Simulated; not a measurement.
# Er2Sr2Co2S6, PBE: a self-consistent calculation at fixed positions

Program: an electronic-structure code (development build), plane waves with its own PAW datasets. The cell is a known structure type with other elements put in, then strained and with its atoms displaced. It was generated, and needn't be a real material.

## Input

Lengths are in Å, energies in eV and positions fractional. Keys for the starting density, mixing and convergence are left out.

```yaml
crystal:
  lattice:
    - [3.929732, 0.026281, -0.036431]
    - [1.921486, -6.314016, -0.029879]
    - [0.09368, -0.01817, -10.22744]
  atoms:
    - { symbol: Er, position: [0.994454, 0.007577, 0.997901] }
    - { symbol: Er, position: [0.99634, 0.002038, 0.505219] }
    - { symbol: Sr, position: [0.749631, 0.507079, 0.752791] }
    - { symbol: Sr, position: [0.253022, 0.495468, 0.245275] }
    - { symbol: Co, position: [0.471648, 0.063155, 0.751558] }
    - { symbol: Co, position: [0.537819, 0.942948, 0.245241] }
    - { symbol: S, position: [0.352327, 0.281735, 0.936545] }
    - { symbol: S, position: [0.6375, 0.728948, 0.436356] }
    - { symbol: S, position: [0.640779, 0.718732, 0.064985] }
    - { symbol: S, position: [0.360431, 0.274597, 0.568702] }
    - { symbol: S, position: [0.08067, 0.852212, 0.749858] }
    - { symbol: S, position: [0.926469, 0.152847, 0.251082] }
kpoints:
  mp_grid: { grid: [5, 3, 2], shift: [0.5, 0.5, 0.5] }
magnetization:
  spin_polarized: false
scf:
  occupations: { method: fermi_dirac }
  lower_state_search: "off"
hamiltonian:
  pseudopotentials: { kind: paw }
  xc: pbe
basis:
  ecutwfc: 420
```

## Result

- Free energy: -46942.7146 eV per cell, -3911.8929 eV per atom (its zero depends on the PAW datasets)
- Energy extrapolated to zero smearing: -46942.0666 eV per cell
- Valence electrons: 134
- k-points at the start of the run: 15
- Spin: not polarised

Electrons near each atom are the smooth valence density's integral over a sphere (radii in Å: Er 1.40, Sr 1.40, Co 1.39, S 1.32). The spheres may overlap, only waves up to 11 Å⁻¹ are summed, and the values aren't ionic charges.

| Atom | Electrons |
|---|---|
| Er 1 | 20.07 |
| Er 2 | 20.09 |
| Sr 3 | 8.02 |
| Sr 4 | 8.02 |
| Co 5 | 16.68 |
| Co 6 | 16.62 |
| S 7 | 5.40 |
| S 8 | 5.36 |
| S 9 | 5.37 |
| S 10 | 5.40 |
| S 11 | 5.47 |
| S 12 | 5.45 |

Long-wave Fourier components of the smooth valence density, as its integral over the cell times exp(-iG·r), in electrons:

| h k l | d, Å | Re | Im |
|---|---|---|---|
| 0 0 1 | 10.226 | 1.10 | 1.09 |
| 0 1 0 | 6.327 | 54.8 | -1.68 |
| 0 1 1 | 5.389 | 10.3 | 0.11 |
| 0 1 -1 | 5.371 | -10.9 | -1.35 |
| 0 0 2 | 5.113 | -4.12 | -1.73 |
| 0 1 2 | 3.984 | 13.7 | -1.33 |
| 0 1 -2 | 3.969 | 13.2 | 0.55 |
| 1 0 0 | 3.767 | 2.91 | 1.49 |
| 1 1 0 | 3.738 | 2.22 | 0.98 |
| 1 0 1 | 3.554 | 1.57 | 0.68 |
| 1 1 1 | 3.532 | -1.18 | 0.44 |
| 1 0 -1 | 3.516 | -2.36 | -0.52 |
| 1 1 -1 | 3.490 | 0.20 | -1.17 |
| 0 0 3 | 3.409 | -2.00 | 2.17 |

This state isn't known to be the ground state.
